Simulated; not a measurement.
# Bi2EuIO3B, PBE: a self-consistent calculation at fixed positions

Program: an electronic-structure code (development build), plane waves with its own PAW datasets. The cell is a crystal's, with a point defect. It was generated, and needn't be a real material.

## Input

Lengths are in Å, energies in eV and positions fractional. Keys for the starting density, mixing and convergence are left out.

```yaml
crystal:
  lattice:
    - [3.903813, 0.016114, 0.001309]
    - [0.016114, 3.930621, 0.010136]
    - [0.003189, 0.024699, 9.488242]
  atoms:
    - { symbol: Bi, position: [0.448973, 0.530857, 0.741211] }
    - { symbol: Bi, position: [0.508792, 0.477577, 0.260783] }
    - { symbol: Eu, position: [0.021304, 0.038052, 0.985244] }
    - { symbol: I, position: [0.999168, 0.033983, 0.490616] }
    - { symbol: O, position: [0.485052, 0.99738, 0.844559] }
    - { symbol: O, position: [0.018715, 0.493136, 0.836913] }
    - { symbol: O, position: [0.499142, 0.980062, 0.168955] }
    - { symbol: B, position: [0.978461, 0.49052, 0.146693] }
kpoints:
  mp_grid: { grid: [5, 5, 2], shift: [0.5, 0.5, 0.5] }
magnetization:
  spin_polarized: false
scf:
  occupations: { method: fermi_dirac }
  lower_state_search: "off"
hamiltonian:
  pseudopotentials: { kind: paw }
  xc: pbe
basis:
  ecutwfc: 420
```

## Result

- Free energy: -42922.5278 eV per cell, -5365.3160 eV per atom (its zero depends on the PAW datasets)
- Energy extrapolated to zero smearing: -42922.1621 eV per cell
- Valence electrons: 85
- k-points at the start of the run: 25
- Spin: not polarised

Electrons near each atom are the smooth valence density's integral over a sphere (radii in Å: Bi 1.40, Eu 1.40, I 1.40, O 0.95, B 1.15). The spheres may overlap, only waves up to 11 Å⁻¹ are summed, and the values aren't ionic charges.

| Atom | Electrons |
|---|---|
| Bi 1 | 13.04 |
| Bi 2 | 13.08 |
| Eu 3 | 14.91 |
| I 4 | 15.12 |
| O 5 | 5.74 |
| O 6 | 5.80 |
| O 7 | 5.67 |
| B 8 | 2.80 |

Long-wave Fourier components of the smooth valence density, as its integral over the cell times exp(-iG·r), in electrons:

| h k l | d, Å | Re | Im |
|---|---|---|---|
| 0 0 1 | 9.488 | 8.86 | 2.98 |
| 0 0 2 | 4.744 | -3.71 | 7.23 |
| 0 1 0 | 3.930 | 7.05 | -4.55 |
| 1 0 0 | 3.904 | 1.56 | -4.87 |
| 0 1 1 | 3.638 | -0.35 | -2.48 |
| 0 1 -1 | 3.625 | 4.50 | 2.47 |
| 1 0 1 | 3.611 | 3.55 | 1.99 |
| 1 0 -1 | 3.609 | -5.54 | -5.68 |
| 0 0 3 | 3.163 | -12.8 | 1.70 |
| 0 1 2 | 3.034 | 34.6 | -4.49 |
| 0 1 -2 | 3.019 | 31.6 | -5.49 |
| 1 0 2 | 3.015 | 37.4 | 6.22 |
| 1 0 -2 | 3.013 | 35.4 | -3.92 |
| 1 1 0 | 2.781 | 17.9 | -4.71 |

This state isn't known to be the ground state.
